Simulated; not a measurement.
# O3Sn2Cs2, a composed functional: a self-consistent calculation at fixed positions

Program: an electronic-structure code (development build), plane waves with its own PAW datasets. The cell is a known structure type with other elements put in, at an estimated volume. It was generated, and needn't be a real material.

## Input

Lengths are in Å, energies in eV and positions fractional. Keys for the starting density, mixing and convergence are left out.

```yaml
crystal:
  lattice:
    - [3.11176, 1.796576, 4.952754]
    - [-3.11176, 1.796576, 4.952754]
    - [0.0, -3.593152, 4.952754]
  atoms:
    - { symbol: O, position: [0.0, 0.0, 0.5] }
    - { symbol: O, position: [0.5, 0.0, 0.0] }
    - { symbol: O, position: [0.0, 0.5, 0.0] }
    - { symbol: Sn, position: [0.24013, 0.24013, 0.24013] }
    - { symbol: Sn, position: [0.75987, 0.75987, 0.75987] }
    - { symbol: Cs, position: [0.0, 0.0, 0.0] }
    - { symbol: Cs, position: [0.5, 0.5, 0.5] }
kpoints:
  mp_grid: { grid: [2, 2, 2], shift: [0, 0, 0] }
magnetization:
  spin_polarized: false
scf:
  occupations: { method: fermi_dirac }
hamiltonian:
  pseudopotentials: { kind: paw }
  xc:
    exchange: pbe
    correlation: pbe
    exx: { coeff: 0.28, omega: 0.311 }
basis:
  ecutwfc: 420
```

## Result

The hybrid ran on the mesh above. Its free energy and density were then corrected to a 4×4×4 mesh, by adding the change that a PBE run showed between the two meshes.

- Free energy: -25113.3438 eV per cell, -3587.6205 eV per atom (its zero depends on the PAW datasets)
- Valence electrons: 64
- k-points at the start of the run: 4
- Spin: not polarised

Electrons near each atom are the smooth valence density's integral over a sphere (radii in Å: O 0.95, Sn 1.40, Cs 1.40). The spheres may overlap, only waves up to 11 Å⁻¹ are summed, and the values aren't ionic charges.

| Atom | Electrons |
|---|---|
| O 1 | 5.69 |
| O 2 | 5.69 |
| O 3 | 5.69 |
| Sn 4 | 12.31 |
| Sn 5 | 12.31 |
| Cs 6 | 6.73 |
| Cs 7 | 6.73 |

Long-wave Fourier components of the smooth valence density, as the integral over the cell of the density times exp(-iG·r), in electrons:

| h k l | d, Å | Re | Im |
|---|---|---|---|
| 0 0 1 | 5.067 | 6.94 | 0.00 |
| 0 1 0 | 5.067 | 6.94 | 0.00 |
| 1 0 0 | 5.067 | 6.94 | 0.00 |
| 1 1 1 | 4.953 | -20.7 | 0.00 |
| 0 1 1 | 4.363 | -15.7 | 0.00 |
| 1 0 1 | 4.363 | -15.7 | 0.00 |
| 1 1 0 | 4.363 | -15.7 | 0.00 |
| 0 1 -1 | 3.112 | 18.5 | 0.00 |
| 1 0 -1 | 3.112 | 18.5 | 0.00 |
| 1 -1 0 | 3.112 | 18.5 | 0.00 |
| 1 1 2 | 3.058 | 17.5 | 0.00 |
| 1 2 1 | 3.058 | 17.5 | 0.00 |
| 2 1 1 | 3.058 | 17.5 | 0.00 |
| 1 -1 1 | 2.652 | -11.8 | 0.00 |

This state isn't known to be the ground state.
